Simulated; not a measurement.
# Cl6Sc2, a composed functional: a self-consistent calculation at fixed positions

Program: an electronic-structure code (development build), plane waves with its own PAW datasets. The cell is strained, with displaced atoms. It was generated, and needn't be a real material.

## Input

Lengths are in Å, energies in eV and positions fractional. Keys for the starting density, mixing and convergence are left out.

```yaml
crystal:
  lattice:
    - [3.324737, 5.524335, 0.105831]
    - [-3.034963, 5.357033, 0.109436]
    - [-0.099938, -3.511741, 5.851713]
  atoms:
    - { symbol: Cl, position: [0.036333, 0.402939, 0.226605] }
    - { symbol: Cl, position: [0.766189, 0.076223, 0.250423] }
    - { symbol: Cl, position: [0.444322, 0.726931, 0.197472] }
    - { symbol: Cl, position: [0.910021, 0.632609, 0.749864] }
    - { symbol: Cl, position: [0.230019, 0.982795, 0.785738] }
    - { symbol: Cl, position: [0.566536, 0.255227, 0.759217] }
    - { symbol: Sc, position: [0.363188, 0.317416, 0.030357] }
    - { symbol: Sc, position: [0.650857, 0.680001, 0.960846] }
kpoints:
  mp_grid: { grid: [4, 4, 3], shift: [0.0, 0.5, 0.0] }
magnetization:
  spin_polarized: false
scf:
  occupations: { method: fermi_dirac }
  lower_state_search: "off"
hamiltonian:
  pseudopotentials: { kind: paw }
  xc: { exchange: rpw86, correlation: lda }
basis:
  ecutwfc: 420
```

## Result

- Free energy: -11051.6957 eV per cell, -1381.4620 eV per atom (its zero depends on the PAW datasets)
- Energy extrapolated to zero smearing: -11051.6957 eV per cell
- Valence electrons: 64
- k-points at the start of the run: 24
- Spin: not polarised

Electrons near each atom are the smooth valence density's integral over a sphere (radii in Å: Cl 1.28, Sc 1.40). The spheres may overlap, only waves up to 11 Å⁻¹ are summed, and the values aren't ionic charges.

| Atom | Electrons |
|---|---|
| Cl 1 | 6.23 |
| Cl 2 | 6.25 |
| Cl 3 | 6.32 |
| Cl 4 | 6.23 |
| Cl 5 | 6.31 |
| Cl 6 | 6.26 |
| Sc 7 | 9.56 |
| Sc 8 | 9.52 |

Long-wave Fourier components of the smooth valence density, as the integral over the cell of the density times exp(-iG·r), in electrons:

| h k l | d, Å | Re | Im |
|---|---|---|---|
| 0 0 1 | 5.920 | 22.0 | 0.71 |
| 1 0 0 | 5.382 | -9.58 | 2.66 |
| 0 1 0 | 5.164 | -6.01 | -1.17 |
| 1 1 -1 | 5.138 | -6.95 | 0.00 |
| 1 1 0 | 4.717 | -8.66 | -0.91 |
| 1 0 -1 | 4.708 | -10.6 | -0.63 |
| 0 1 -1 | 4.547 | -3.46 | -0.56 |
| 1 0 1 | 3.514 | -9.63 | -1.80 |
| 0 1 1 | 3.457 | -7.83 | 1.89 |
| 1 1 -2 | 3.373 | -8.01 | 0.16 |
| 2 1 -1 | 3.220 | 1.29 | -0.50 |
| 1 -1 0 | 3.176 | 5.91 | -1.76 |
| 1 2 -1 | 3.077 | -1.28 | 1.53 |
| 1 1 1 | 3.028 | -4.81 | -3.25 |

This state isn't known to be the ground state.
